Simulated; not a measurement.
# Y2O3Cu2, r2SCAN: a self-consistent calculation at fixed positions

Program: an electronic-structure code (development build), plane waves with its own PAW datasets. The cell is a crystal's, with a point defect. It was generated, and needn't be a real material.

## Input

Lengths are in Å, energies in eV and positions fractional. Keys for the starting density, mixing and convergence are left out.

```yaml
crystal:
  lattice:
    - [1.769511, 3.192539, -0.054653]
    - [-1.70461, 3.155069, -0.069616]
    - [0.048216, -0.231195, 11.62495]
  atoms:
    - { symbol: "Y", position: [0.01067, 0.99607, 0.989226] }
    - { symbol: "Y", position: [0.914576, 0.092477, 0.503354] }
    - { symbol: O, position: [0.634213, 0.699113, 0.591324] }
    - { symbol: O, position: [0.354093, 0.407077, 0.393298] }
    - { symbol: O, position: [0.681256, 0.647043, 0.914357] }
    - { symbol: Cu, position: [0.338707, 0.330026, 0.243876] }
    - { symbol: Cu, position: [0.692499, 0.654068, 0.762271] }
kpoints:
  mp_grid: { grid: [6, 6, 2], shift: [0.0, 0.5, 0.5] }
magnetization:
  spin_polarized: true
  magnetic_field: -93.8
scf:
  occupations: { method: fermi_dirac }
hamiltonian:
  pseudopotentials: { kind: paw }
  xc: r2scan
basis:
  ecutwfc: 500
```

## Result

- Free energy: -22693.1897 eV per cell, -3241.8842 eV per atom (its zero depends on the PAW datasets)
- Energy extrapolated to zero smearing: -22693.1653 eV per cell
- Valence electrons: 78
- k-points at the start of the run: 36
- Spin: collinear, with every site's spin moment under 0.01 μB

Electrons near each atom are the smooth valence density's integral over a sphere (radii in Å: Y 1.40, O 0.95, Cu 1.40). The spheres may overlap, only waves up to 11 Å⁻¹ are summed, and the values aren't ionic charges.

| Atom | Electrons |
|---|---|
| Y 1 | 8.90 |
| Y 2 | 9.04 |
| O 3 | 5.74 |
| O 4 | 5.77 |
| O 5 | 5.82 |
| Cu 6 | 18.66 |
| Cu 7 | 18.85 |

Long-wave Fourier components of the smooth valence density, as its integral over the cell times exp(-iG·r), in electrons:

| h k l | d, Å | Re | Im |
|---|---|---|---|
| 0 0 1 | 11.618 | -2.40 | 3.30 |
| 0 0 2 | 5.809 | -11.5 | 7.27 |
| 0 0 3 | 3.873 | -3.06 | 7.53 |
| 1 1 0 | 3.171 | -8.96 | -3.15 |
| 1 1 -1 | 3.091 | -33.3 | -0.88 |
| 1 0 0 | 3.074 | -10.9 | 7.57 |
| 1 1 1 | 3.029 | 30.6 | -7.27 |
| 0 1 0 | 3.020 | -13.7 | 1.85 |
| 1 0 -1 | 2.980 | 35.1 | -1.17 |
| 1 0 1 | 2.964 | -28.9 | 3.16 |
| 0 1 -1 | 2.942 | 31.8 | 5.28 |
| 0 0 4 | 2.905 | 28.4 | 1.17 |
| 0 1 1 | 2.904 | -28.2 | 4.10 |
| 1 1 -2 | 2.831 | 24.3 | -3.90 |

This state isn't known to be the ground state.
